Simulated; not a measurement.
# O5Rb2Na4B2, a composed functional: a self-consistent calculation at fixed positions

Program: an electronic-structure code (development build), plane waves with its own PAW datasets. The cell is a crystal's, with a point defect. It was generated, and needn't be a real material.

## Input

Lengths are in Å, energies in eV and positions fractional. Keys for the starting density, mixing and convergence are left out.

```yaml
crystal:
  lattice:
    - [6.055969, 0.00825, 0.029408]
    - [0.007641, 5.605688, 0.025892]
    - [0.026608, 0.025295, 5.437981]
  atoms:
    - { symbol: O, position: [0.243038, 0.962807, 0.658277] }
    - { symbol: O, position: [0.254993, 0.526713, 0.656346] }
    - { symbol: O, position: [0.742502, 0.453837, 0.358679] }
    - { symbol: Rb, position: [0.742842, 0.756952, 0.895358] }
    - { symbol: Rb, position: [0.247014, 0.24475, 0.102664] }
    - { symbol: O, position: [0.250274, 0.756728, 0.03539] }
    - { symbol: O, position: [0.742423, 0.239375, 0.974042] }
    - { symbol: Na, position: [0.476306, 0.762432, 0.378787] }
    - { symbol: Na, position: [0.020576, 0.735646, 0.372544] }
    - { symbol: Na, position: [0.979333, 0.246198, 0.639044] }
    - { symbol: Na, position: [0.516922, 0.251081, 0.637041] }
    - { symbol: B, position: [0.250752, 0.747653, 0.784818] }
    - { symbol: B, position: [0.749544, 0.259625, 0.212242] }
kpoints:
  mp_grid: { grid: [3, 3, 4], shift: [0.0, 0.0, 0.5] }
magnetization:
  spin_polarized: false
scf:
  occupations: { method: fermi_dirac }
  lower_state_search: "off"
hamiltonian:
  pseudopotentials: { kind: paw }
  xc: { exchange: { pbe: 0.73, rpw86: 0.27 }, correlation: lda }
basis:
  ecutwfc: 420
```

## Result

- Free energy: -15855.5824 eV per cell, -1219.6602 eV per atom (its zero depends on the PAW datasets)
- Energy extrapolated to zero smearing: -15855.5824 eV per cell
- Valence electrons: 90
- k-points at the start of the run: 18
- Spin: not polarised

Electrons near each atom are the smooth valence density's integral over a sphere (radii in Å: O 0.95, Rb 1.40, Na 1.40, B 1.15). The spheres may overlap, only waves up to 11 Å⁻¹ are summed, and the values aren't ionic charges.

| Atom | Electrons |
|---|---|
| O 1 | 5.89 |
| O 2 | 5.86 |
| O 3 | 5.89 |
| Rb 4 | 7.52 |
| Rb 5 | 7.54 |
| O 6 | 5.90 |
| O 7 | 5.93 |
| Na 8 | 8.47 |
| Na 9 | 8.46 |
| Na 10 | 8.51 |
| Na 11 | 8.54 |
| B 12 | 5.25 |
| B 13 | 4.81 |

Long-wave Fourier components of the smooth valence density, as its integral over the cell times exp(-iG·r), in electrons:

| h k l | d, Å | Re | Im |
|---|---|---|---|
| 1 0 0 | 6.056 | -0.69 | -6.00 |
| 0 1 0 | 5.606 | -4.29 | 0.45 |
| 0 0 1 | 5.438 | -8.58 | 5.50 |
| 1 1 0 | 4.119 | 9.94 | -4.67 |
| 1 -1 0 | 4.108 | -10.7 | -4.68 |
| 1 0 1 | 4.066 | 4.94 | 2.51 |
| 1 0 -1 | 4.027 | -4.90 | 2.90 |
| 0 1 1 | 3.921 | 14.6 | 2.79 |
| 0 1 -1 | 3.885 | -6.72 | -5.07 |
| 1 1 1 | 3.305 | -4.94 | 4.01 |
| 1 -1 -1 | 3.278 | 6.15 | 1.77 |
| 1 -1 1 | 3.278 | -2.16 | 3.94 |
| 1 1 -1 | 3.262 | 2.22 | 1.83 |
| 2 0 0 | 3.028 | -8.42 | -0.94 |

This state isn't known to be the ground state.
